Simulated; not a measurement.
# CCl4, revPBE0: a self-consistent calculation at fixed positions

Program: an electronic-structure code (development build), plane waves with its own PAW datasets. The system is an isolated atom, molecule or cluster in a periodic box.

## Input

Lengths are in Å, energies in eV and positions fractional. Keys for the starting density, mixing and convergence are left out.

```yaml
crystal:
  lattice:
    - [9.782251, 0.0, 0.0]
    - [0.0, 9.979689, 0.0]
    - [0.0, 0.0, 9.803516]
  atoms:
    - { symbol: C, position: [0.547128276, 0.510405931, 0.528760185] }
    - { symbol: Cl, position: [0.575694497, 0.359473007, 0.577170588] }
    - { symbol: Cl, position: [0.633271612, 0.544534925, 0.365932896] }
    - { symbol: Cl, position: [0.366728388, 0.548869119, 0.484205234] }
    - { symbol: Cl, position: [0.627978695, 0.640526993, 0.634067104] }
kpoints:
  mp_grid: { grid: [1, 1, 1], shift: [0, 0, 0] }
magnetization:
  spin_polarized: false
scf:
  occupations: { method: cold, width: 0.0294 }
hamiltonian:
  pseudopotentials: { kind: paw }
  xc: revpbe0
basis:
  ecutwfc: 420
```

## Result

- Free energy: -4581.5101 eV per cell, -916.3020 eV per atom (its zero depends on the PAW datasets)
- Valence electrons: 32
- k-points at the start of the run: 1
- Spin: not polarised

Electrons near each atom are the smooth valence density's integral over a sphere (radii in Å: C 1.06, Cl 1.28). The spheres may overlap, only waves up to 11 Å⁻¹ are summed, and the values aren't ionic charges.

| Atom | Electrons |
|---|---|
| C 1 | 4.19 |
| Cl 2 | 6.57 |
| Cl 3 | 6.31 |
| Cl 4 | 6.26 |
| Cl 5 | 6.28 |

Long-wave Fourier components of the smooth valence density, as its integral over the cell times exp(-iG·r), in electrons:

| h k l | d, Å | Re | Im |
|---|---|---|---|
| 0 1 0 | 9.980 | -24.6 | 4.12 |
| 0 0 1 | 9.803 | -24.6 | 2.99 |
| 1 0 0 | 9.782 | -22.7 | 8.74 |
| 0 1 1 | 6.994 | 19.2 | -2.61 |
| 0 1 -1 | 6.994 | 19.1 | -1.87 |
| 1 1 0 | 6.986 | 16.1 | -7.42 |
| 1 -1 0 | 6.986 | 18.6 | -3.89 |
| 1 0 1 | 6.925 | 15.9 | -7.66 |
| 1 0 -1 | 6.925 | 19.4 | -2.15 |
| 1 1 1 | 5.689 | -13.8 | 3.66 |
| 1 1 -1 | 5.689 | -13.6 | 3.45 |
| 1 -1 1 | 5.689 | -13.0 | 3.67 |
| 1 -1 -1 | 5.689 | -14.3 | 0.67 |
| 0 2 0 | 4.990 | 9.97 | -6.36 |

This state isn't known to be the ground state.
